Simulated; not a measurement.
# HSnGaCa, a composed functional: a self-consistent calculation at fixed positions

Program: an electronic-structure code (development build), plane waves with its own PAW datasets. The cell is a known structure type with other elements put in, at an estimated volume, with no exact symmetry. It was generated, and needn't be a real material.

## Input

Lengths are in Å, energies in eV and positions fractional. Keys for the starting density, mixing and convergence are left out.

```yaml
crystal:
  lattice:
    - [2.18348201, 3.84931997, 0.07326316]
    - [-2.20661844, 3.86267752, 0.00714318]
    - [0.07490528, 0.05259144, 5.10531018]
  atoms:
    - { symbol: H, position: [0.68949, 0.662135, 0.93012] }
    - { symbol: Sn, position: [0.314336, 0.37062, 0.451413] }
    - { symbol: Ga, position: [0.660977, 0.675139, 0.615119] }
    - { symbol: Ca, position: [0.052002, 0.967832, 0.023007] }
kpoints:
  mp_grid: { grid: [5, 5, 4], shift: [0.0, 0.0, 0.0] }
magnetization:
  spin_polarized: false
scf:
  occupations: { method: fermi_dirac }
  lower_state_search: "off"
hamiltonian:
  pseudopotentials: { kind: paw }
  xc:
    exchange: { pbe: { weight: 1.0, kappa: 1.037, mu: 0.1135 } }
    correlation: pbe
basis:
  ecutwfc: 420
```

## Result

- Free energy: -11470.4086 eV per cell, -2867.6021 eV per atom (its zero depends on the PAW datasets)
- Energy extrapolated to zero smearing: -11470.4032 eV per cell
- Valence electrons: 38
- k-points at the start of the run: 51
- Spin: not polarised

Electrons near each atom are the smooth valence density's integral over a sphere (radii in Å: H 0.66, Sn 1.40, Ga 1.40, Ca 1.40). The spheres may overlap, only waves up to 11 Å⁻¹ are summed, and the values aren't ionic charges.

| Atom | Electrons |
|---|---|
| H 1 | 0.66 |
| Sn 2 | 12.35 |
| Ga 3 | 12.21 |
| Ca 4 | 8.33 |

Long-wave Fourier components of the smooth valence density, as its integral over the cell times exp(-iG·r), in electrons:

| h k l | d, Å | Re | Im |
|---|---|---|---|
| 0 0 1 | 5.103 | -10.8 | 3.27 |
| 1 1 0 | 3.855 | -3.10 | -1.16 |
| 0 1 0 | 3.825 | -5.34 | 3.98 |
| 1 0 0 | 3.804 | -3.36 | -1.79 |
| 1 1 1 | 3.107 | 19.7 | -5.73 |
| 1 0 1 | 3.104 | 3.85 | -2.90 |
| 0 1 -1 | 3.084 | 21.1 | 3.25 |
| 1 1 -1 | 3.046 | 4.15 | 0.57 |
| 0 1 1 | 3.038 | 6.30 | -0.70 |
| 1 0 -1 | 2.998 | 19.4 | 3.23 |
| 0 0 2 | 2.551 | 11.7 | -5.13 |
| 1 2 0 | 2.224 | 17.7 | -2.28 |
| 2 1 0 | 2.212 | 17.5 | -1.76 |
| 1 -1 0 | 2.194 | 16.8 | 0.54 |

This state isn't known to be the ground state.
